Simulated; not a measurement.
# O6Tl6F2C2, PBE: a self-consistent calculation at fixed positions

Program: an electronic-structure code (development build), plane waves with its own PAW datasets. The cell matches entry 2106817 of the Crystallography Open Database, at 1.035 times its volume per atom.

## Input

Lengths are in Å, energies in eV and positions fractional. Keys for the starting density, mixing and convergence are left out.

```yaml
crystal:
  lattice:
    - [3.850106, 6.488134, 0.0]
    - [-3.745926, 6.488134, 0.0]
    - [0.0, 0.0, 6.138524]
  atoms:
    - { symbol: O, position: [0.6764, 0.5051, 0.25] }
    - { symbol: O, position: [0.3236, 0.4949, 0.75] }
    - { symbol: O, position: [0.8114, 0.1746, 0.25] }
    - { symbol: O, position: [0.1886, 0.8254, 0.75] }
    - { symbol: O, position: [0.0142, 0.3028, 0.25] }
    - { symbol: O, position: [0.9858, 0.6972, 0.75] }
    - { symbol: Tl, position: [0.25, 0.908, 0.25] }
    - { symbol: Tl, position: [0.75, 0.092, 0.75] }
    - { symbol: Tl, position: [0.8417, 0.7471, 0.25] }
    - { symbol: Tl, position: [0.1583, 0.2529, 0.75] }
    - { symbol: F, position: [0.5, 0.0, 0.0] }
    - { symbol: F, position: [0.5, 0.0, 0.5] }
    - { symbol: C, position: [0.8303, 0.3271, 0.25] }
    - { symbol: C, position: [0.1697, 0.6729, 0.75] }
    - { symbol: Tl, position: [0.4074, 0.3437, 0.25] }
    - { symbol: Tl, position: [0.5926, 0.6563, 0.75] }
kpoints:
  mp_grid: { grid: [3, 3, 3], shift: [0.0, 0.0, 0.5] }
magnetization:
  spin_polarized: false
scf:
  occupations: { method: fermi_dirac, width: 0.0128 }
  lower_state_search: "off"
hamiltonian:
  pseudopotentials: { kind: paw }
  xc: pbe
basis:
  ecutwfc: 420
```

## Result

- Free energy: -74187.8643 eV per cell, -4636.7415 eV per atom (its zero depends on the PAW datasets)
- Energy extrapolated to zero smearing: -74187.8643 eV per cell
- Valence electrons: 136
- k-points at the start of the run: 10
- Spin: not polarised

Electrons near each atom are the smooth valence density's integral over a sphere (radii in Å: O 0.95, Tl 1.40, F 0.96, C 1.06). The spheres may overlap, only waves up to 11 Å⁻¹ are summed, and the values aren't ionic charges.

| Atom | Electrons |
|---|---|
| O 1 | 5.94 |
| O 2 | 5.94 |
| O 3 | 6.03 |
| O 4 | 6.03 |
| O 5 | 5.89 |
| O 6 | 5.89 |
| Tl 7 | 11.13 |
| Tl 8 | 11.13 |
| Tl 9 | 11.12 |
| Tl 10 | 11.12 |
| F 11 | 6.63 |
| F 12 | 6.63 |
| C 13 | 6.27 |
| C 14 | 6.27 |
| Tl 15 | 11.12 |
| Tl 16 | 11.12 |

Long-wave Fourier components of the smooth valence density, as its integral over the cell times exp(-iG·r), in electrons:

| h k l | d, Å | Re | Im |
|---|---|---|---|
| 1 0 0 | 6.578 | -6.04 | 0.00 |
| 0 1 0 | 6.532 | 6.22 | 0.00 |
| 1 1 0 | 6.488 | -4.84 | 0.00 |
| 1 0 1 | 4.488 | 9.97 | 0.00 |
| 1 0 -1 | 4.488 | -9.97 | 0.00 |
| 0 1 1 | 4.473 | -10.7 | 0.00 |
| 0 1 -1 | 4.473 | 10.7 | 0.00 |
| 1 1 1 | 4.459 | -10.1 | 0.00 |
| 1 1 -1 | 4.459 | 10.1 | 0.00 |
| 1 -1 0 | 3.798 | -0.92 | 0.00 |
| 2 1 0 | 3.772 | 1.09 | 0.00 |
| 1 2 0 | 3.746 | -2.21 | 0.00 |
| 2 0 0 | 3.289 | -9.14 | 0.00 |
| 0 2 0 | 3.266 | -9.13 | 0.00 |

This state isn't known to be the ground state.
